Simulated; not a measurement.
# Na2H2, a composed functional: a self-consistent calculation at fixed positions

Program: an electronic-structure code (development build), plane waves with its own PAW datasets. The cell is strained, with displaced atoms. It was generated, and needn't be a real material.

## Input

Lengths are in Å, energies in eV and positions fractional. Keys for the starting density, mixing and convergence are left out.

```yaml
crystal:
  lattice:
    - [-2.462835, -0.000981, 2.467148]
    - [2.457633, -0.009927, 2.461946]
    - [-0.008946, 4.932262, -0.010909]
  atoms:
    - { symbol: Na, position: [0.96593, 0.01109, 0.98983] }
    - { symbol: Na, position: [0.489783, 0.516605, 0.503707] }
    - { symbol: H, position: [0.978434, 0.001625, 0.488836] }
    - { symbol: H, position: [0.489936, 0.470249, 0.004394] }
kpoints:
  mp_grid: { grid: [3, 3, 2], shift: [0, 0, 0] }
magnetization:
  spin_polarized: false
scf:
  occupations: { method: fermi_dirac }
hamiltonian:
  pseudopotentials: { kind: paw }
  xc:
    exchange: pbe
    correlation: pbe
    exx: { coeff: 0.283, omega: 0.11 }
basis:
  ecutwfc: 420
```

## Result

The hybrid ran on the mesh above. Its free energy and density were then corrected to a 5×5×4 mesh, by adding the change that a PBE run showed between the two meshes.

- Free energy: -3005.8566 eV per cell, -751.4642 eV per atom (its zero depends on the PAW datasets)
- Valence electrons: 20
- k-points at the start of the run: 10
- Spin: not polarised

Electrons near each atom are the smooth valence density's integral over a sphere (radii in Å: Na 1.40, H 0.66). The spheres may overlap, only waves up to 11 Å⁻¹ are summed, and the values aren't ionic charges.

| Atom | Electrons |
|---|---|
| Na 1 | 8.25 |
| Na 2 | 8.25 |
| H 3 | 0.62 |
| H 4 | 0.62 |

Long-wave Fourier components of the smooth valence density, as its integral over the cell times exp(-iG·r), in electrons:

| h k l | d, Å | Re | Im |
|---|---|---|---|
| 0 0 1 | 4.932 | -0.01 | 0.57 |
| 1 0 0 | 3.486 | -0.15 | 1.12 |
| 0 1 0 | 3.479 | 0.04 | 0.06 |
| 0 1 -1 | 2.850 | 11.4 | -1.51 |
| 1 0 -1 | 2.848 | 11.4 | 1.43 |
| 1 0 1 | 2.846 | 11.2 | 1.87 |
| 0 1 1 | 2.835 | 11.4 | -1.04 |
| 0 0 2 | 2.466 | 13.5 | 0.55 |
| 1 1 0 | 2.465 | 13.4 | 0.88 |
| 1 -1 0 | 2.460 | 13.2 | 2.74 |
| 1 1 -1 | 2.208 | -0.04 | 0.66 |
| 1 -1 1 | 2.205 | -0.28 | 0.93 |
| 1 1 1 | 2.201 | -0.12 | 1.57 |
| 1 -1 -1 | 2.198 | -0.03 | 0.05 |

This state isn't known to be the ground state.
